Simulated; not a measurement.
# O8Mg2Na4Si2, PBE: a self-consistent calculation at fixed positions

Program: an electronic-structure code (development build), plane waves with its own PAW datasets. The cell is a slab in vacuum. It was generated, and needn't be a real material.

## Input

Lengths are in Å, energies in eV and positions fractional. Keys for the starting density, mixing and convergence are left out.

```yaml
crystal:
  lattice:
    - [5.118167, 0.0, 0.0]
    - [0.059925, 6.817421, 0.0]
    - [0.0, 0.0, 16.794127]
  atoms:
    - { symbol: O, position: [0.423591, 0.713698, 0.190529] }
    - { symbol: O, position: [0.935879, 0.211597, 0.127611] }
    - { symbol: O, position: [0.318562, 0.260393, 0.226658] }
    - { symbol: O, position: [0.805011, 0.769613, 0.087504] }
    - { symbol: Mg, position: [0.984761, 0.013785, 0.05199] }
    - { symbol: Mg, position: [0.497428, 0.482734, 0.257357] }
    - { symbol: O, position: [0.377555, 0.938317, 0.068789] }
    - { symbol: O, position: [0.832733, 0.431445, 0.246286] }
    - { symbol: O, position: [0.431298, 0.563037, 0.054204] }
    - { symbol: O, position: [0.910878, 0.056101, 0.266911] }
    - { symbol: Na, position: [0.015747, 0.479665, 0.059678] }
    - { symbol: Na, position: [0.49081, 0.986329, 0.251614] }
    - { symbol: Na, position: [0.99339, 0.754463, 0.20922] }
    - { symbol: Na, position: [0.476719, 0.267346, 0.103916] }
    - { symbol: Si, position: [0.994338, 0.245134, 0.217778] }
    - { symbol: Si, position: [0.483015, 0.754404, 0.096313] }
kpoints:
  mp_grid: { grid: [4, 3, 1], shift: [0.0, 0.5, 0.0] }
magnetization:
  spin_polarized: false
scf:
  occupations: { method: fermi_dirac }
  lower_state_search: "off"
hamiltonian:
  pseudopotentials: { kind: paw }
  xc: pbe
basis:
  ecutwfc: 420
```

## Result

- Free energy: -15616.7419 eV per cell, -976.0464 eV per atom (its zero depends on the PAW datasets)
- Energy extrapolated to zero smearing: -15616.7416 eV per cell
- Valence electrons: 112
- k-points at the start of the run: 7
- Spin: not polarised

Electrons near each atom are the smooth valence density's integral over a sphere (radii in Å: O 0.95, Mg 1.40, Na 1.40, Si 1.40). The spheres may overlap, only waves up to 11 Å⁻¹ are summed, and the values aren't ionic charges.

| Atom | Electrons |
|---|---|
| O 1 | 5.88 |
| O 2 | 5.94 |
| O 3 | 5.88 |
| O 4 | 5.83 |
| Mg 5 | 9.46 |
| Mg 6 | 10.17 |
| O 7 | 5.98 |
| O 8 | 5.92 |
| O 9 | 5.90 |
| O 10 | 5.82 |
| Na 11 | 8.49 |
| Na 12 | 8.60 |
| Na 13 | 8.49 |
| Na 14 | 8.52 |
| Si 15 | 7.88 |
| Si 16 | 8.84 |

Long-wave Fourier components of the smooth valence density, as its integral over the cell times exp(-iG·r), in electrons:

| h k l | d, Å | Re | Im |
|---|---|---|---|
| 0 0 1 | 16.794 | 53.1 | -80.4 |
| 0 0 2 | 8.397 | -22.1 | -51.5 |
| 0 1 0 | 6.817 | 0.17 | -1.92 |
| 0 1 1 | 6.317 | -3.01 | 2.95 |
| 0 1 -1 | 6.317 | 3.90 | 2.14 |
| 0 0 3 | 5.598 | -7.50 | -1.05 |
| 0 1 2 | 5.293 | 3.31 | 4.83 |
| 0 1 -2 | 5.293 | 0.06 | 4.86 |
| 1 0 0 | 5.118 | -1.89 | -0.07 |
| 1 0 1 | 4.896 | 5.09 | 1.99 |
| 1 0 -1 | 4.896 | 2.30 | -7.40 |
| 1 0 2 | 4.370 | 6.60 | -5.15 |
| 1 0 -2 | 4.370 | 11.2 | -1.19 |
| 0 1 3 | 4.326 | 3.51 | -2.93 |

This state isn't known to be the ground state.
